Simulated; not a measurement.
# Na2Te, a composed functional: a self-consistent calculation at fixed positions

Program: an electronic-structure code (development build), plane waves with its own PAW datasets. The cell matches entry 9009066 of the Crystallography Open Database, at 1.044 times its volume per atom.

## Input

Lengths are in Å, energies in eV and positions fractional. Keys for the starting density, mixing and convergence are left out.

```yaml
crystal:
  lattice:
    - [0.0, 3.71046908, 3.71046908]
    - [3.71046908, 0.0, 3.71046908]
    - [3.71046908, 3.71046908, 0.0]
  atoms:
    - { symbol: Na, position: [0.25, 0.25, 0.25] }
    - { symbol: Na, position: [0.75, 0.75, 0.75] }
    - { symbol: Te, position: [0.0, 0.0, 0.0] }
kpoints:
  mp_grid: { grid: [4, 4, 4], shift: [0.0, 0.0, 0.0] }
magnetization:
  spin_polarized: false
scf:
  occupations: { method: fermi_dirac }
  lower_state_search: "off"
hamiltonian:
  pseudopotentials: { kind: paw }
  xc: { exchange: pbe, correlation: lda }
basis:
  ecutwfc: 420
```

## Result

- Free energy: -10038.6849 eV per cell, -3346.2283 eV per atom (its zero depends on the PAW datasets)
- Energy extrapolated to zero smearing: -10038.6849 eV per cell
- Valence electrons: 34
- k-points at the start of the run: 8
- Spin: not polarised

Electrons near each atom are the smooth valence density's integral over a sphere (radii in Å: Na 1.40, Te 1.40). The spheres may overlap, only waves up to 11 Å⁻¹ are summed, and the values aren't ionic charges.

| Atom | Electrons |
|---|---|
| Na 1 | 8.21 |
| Na 2 | 8.21 |
| Te 3 | 14.21 |

Long-wave Fourier components of the smooth valence density, as its integral over the cell times exp(-iG·r), in electrons:

| h k l | d, Å | Re | Im |
|---|---|---|---|
| 1 1 1 | 4.285 | 12.2 | 0.00 |
| 0 1 0 | 4.285 | 12.2 | 0.00 |
| 1 0 0 | 4.285 | 12.2 | 0.00 |
| 0 0 1 | 4.285 | 12.2 | 0.00 |
| 0 1 1 | 3.711 | -3.16 | 0.00 |
| 1 0 1 | 3.711 | -3.16 | 0.00 |
| 1 1 0 | 3.711 | -3.16 | 0.00 |
| 1 1 2 | 2.624 | 20.8 | 0.00 |
| 1 -1 0 | 2.624 | 20.8 | 0.00 |
| 0 1 -1 | 2.624 | 20.8 | 0.00 |
| 1 0 -1 | 2.624 | 20.8 | 0.00 |
| 1 2 1 | 2.624 | 20.8 | 0.00 |
| 2 1 1 | 2.624 | 20.8 | 0.00 |
| 0 2 1 | 2.237 | 6.80 | 0.00 |

This state isn't known to be the ground state.
